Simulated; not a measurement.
# Cu2Si2Ce2, a composed functional: a self-consistent calculation at fixed positions

Program: an electronic-structure code (development build), plane waves with its own PAW datasets. The cell is a slab in vacuum. It was generated, and needn't be a real material.

## Input

Lengths are in Å, energies in eV and positions fractional. Keys for the starting density, mixing and convergence are left out.

```yaml
crystal:
  lattice:
    - [7.465541, 0.0, 0.0]
    - [-0.029681, -4.205676, 0.0]
    - [0.0, 0.0, 10.821859]
  atoms:
    - { symbol: Cu, position: [0.277228, 0.553235, 0.174999] }
    - { symbol: Cu, position: [0.75348, 0.048328, 0.278938] }
    - { symbol: Si, position: [0.731573, 0.576646, 0.159839] }
    - { symbol: Si, position: [0.260882, 0.1054, 0.308918] }
    - { symbol: Ce, position: [0.01953, 0.144601, 0.075932] }
    - { symbol: Ce, position: [0.472957, 0.100014, 0.032278] }
kpoints:
  mp_grid: { grid: [3, 4, 1], shift: [0.0, 0.5, 0.0] }
magnetization:
  spin_polarized: false
scf:
  occupations: { method: fermi_dirac }
  lower_state_search: standard
hamiltonian:
  pseudopotentials: { kind: paw }
  xc: { exchange: r2scan, correlation: pbe }
basis:
  ecutwfc: 500
```

## Result

- Free energy: -27711.7735 eV per cell, -4618.6289 eV per atom (its zero depends on the PAW datasets)
- Energy extrapolated to zero smearing: -27711.5299 eV per cell
- Valence electrons: 70
- k-points at the start of the run: 6
- Spin: not polarised

Electrons near each atom are the smooth valence density's integral over a sphere (radii in Å: Cu 1.40, Si 1.40, Ce 1.40). The spheres may overlap, only waves up to 11 Å⁻¹ are summed, and the values aren't ionic charges.

| Atom | Electrons |
|---|---|
| Cu 1 | 18.51 |
| Cu 2 | 18.24 |
| Si 3 | 3.19 |
| Si 4 | 2.89 |
| Ce 5 | 9.28 |
| Ce 6 | 9.26 |

Long-wave Fourier components of the smooth valence density, as its integral over the cell times exp(-iG·r), in electrons:

| h k l | d, Å | Re | Im |
|---|---|---|---|
| 0 0 1 | 10.822 | 26.1 | -48.8 |
| 1 0 0 | 7.465 | -3.15 | -2.79 |
| 1 0 1 | 6.145 | -1.58 | -10.4 |
| 1 0 -1 | 6.145 | -3.05 | -11.4 |
| 0 0 2 | 5.411 | -16.7 | -19.4 |
| 1 0 2 | 4.381 | -17.8 | -7.37 |
| 1 0 -2 | 4.381 | 15.8 | -6.55 |
| 0 1 0 | 4.206 | 9.45 | -9.18 |
| 0 1 1 | 3.920 | -6.17 | -8.47 |
| 0 1 -1 | 3.920 | 1.01 | 0.39 |
| 2 0 0 | 3.733 | -22.7 | 6.38 |
| 1 -1 0 | 3.675 | -4.95 | 27.7 |
| 1 1 0 | 3.653 | 8.59 | 23.3 |
| 0 0 3 | 3.607 | -1.91 | 6.75 |

This state isn't known to be the ground state.
